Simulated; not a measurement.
# IrScSr2O6, PBE +U with spin-orbit coupling: a self-consistent calculation at fixed positions

Program: an electronic-structure code (development build), plane waves with its own PAW datasets. The cell is a known structure type with other elements put in, at an estimated volume. It was generated, and needn't be a real material.

## Input

Lengths are in Å, energies in eV and positions fractional. Keys for the starting density, mixing and convergence are left out.

```yaml
crystal:
  lattice:
    - [0.0, 4.05022911, 4.05022911]
    - [4.05022911, 0.0, 4.05022911]
    - [4.05022911, 4.05022911, 0.0]
  atoms:
    - { symbol: Ir, position: [0.0, 0.0, 0.0] }
    - { symbol: Sc, position: [0.5, 0.5, 0.5] }
    - { symbol: Sr, position: [0.25, 0.25, 0.25] }
    - { symbol: Sr, position: [0.75, 0.75, 0.75] }
    - { symbol: O, position: [0.76171359, 0.23828641, 0.23828641] }
    - { symbol: O, position: [0.23828641, 0.76171359, 0.76171359] }
    - { symbol: O, position: [0.23828641, 0.76171359, 0.23828641] }
    - { symbol: O, position: [0.76171359, 0.23828641, 0.76171359] }
    - { symbol: O, position: [0.23828641, 0.23828641, 0.76171359] }
    - { symbol: O, position: [0.76171359, 0.76171359, 0.23828641] }
kpoints:
  mp_grid: { grid: [4, 4, 4], shift: [0.0, 0.0, 0.0] }
magnetization:
  noncollinear: true
  spin_orbit: true
scf:
  occupations: { method: fermi_dirac }
hamiltonian:
  pseudopotentials: { kind: paw_fr }
  xc: pbe
  hubbard:
    projectors: all-electron-ortho-atomic
    sites: [{ species: Ir, l: d, u: 2.58, j: 0.55 }]
basis:
  ecutwfc: 420
```

## Result

- Free energy: -24604.7196 eV per cell, -2460.4720 eV per atom (its zero depends on the PAW datasets)
- Energy extrapolated to zero smearing: -24604.6856 eV per cell
- Valence electrons: 84
- k-points at the start of the run: 8
- Spin: spinor wavefunctions, with every site's spin moment under 0.01 μB

Electrons near each atom are the smooth valence density's integral over a sphere (radii in Å: Ir 1.40, Sc 1.40, Sr 1.40, O 0.95). The spheres may overlap, only waves up to 11 Å⁻¹ are summed, and the values aren't ionic charges.

| Atom | Electrons |
|---|---|
| Ir 1 | 16.94 |
| Sc 2 | 9.99 |
| Sr 3 | 7.99 |
| Sr 4 | 7.99 |
| O 5 | 5.72 |
| O 6 | 5.72 |
| O 7 | 5.72 |
| O 8 | 5.72 |
| O 9 | 5.72 |
| O 10 | 5.72 |

Eigenvalues of the Hubbard occupation matrices (spin and orbital together):

- Ir 1 5d: 0.47 0.47 0.47 0.47 0.53 0.53 0.96 0.96 0.96 0.96

Long-wave Fourier components of the smooth valence density, as the integral over the cell of the density times exp(-iG·r), in electrons:

| h k l | d, Å | Re | Im |
|---|---|---|---|
| 0 0 1 | 4.677 | 7.14 | 0.00 |
| 0 1 0 | 4.677 | 7.14 | 0.00 |
| 1 0 0 | 4.677 | 7.14 | 0.00 |
| 1 1 1 | 4.677 | 7.14 | 0.00 |
| 0 1 1 | 4.050 | 18.0 | 0.00 |
| 1 0 1 | 4.050 | 18.0 | 0.00 |
| 1 1 0 | 4.050 | 18.0 | 0.00 |
| 0 1 -1 | 2.864 | 15.4 | 0.00 |
| 1 0 -1 | 2.864 | 15.4 | 0.00 |
| 1 1 2 | 2.864 | 15.4 | 0.00 |
| 1 2 1 | 2.864 | 15.4 | 0.00 |
| 1 -1 0 | 2.864 | 15.4 | 0.00 |
| 2 1 1 | 2.864 | 15.4 | 0.00 |
| 0 1 2 | 2.442 | 2.01 | 0.00 |

This state isn't known to be the ground state.
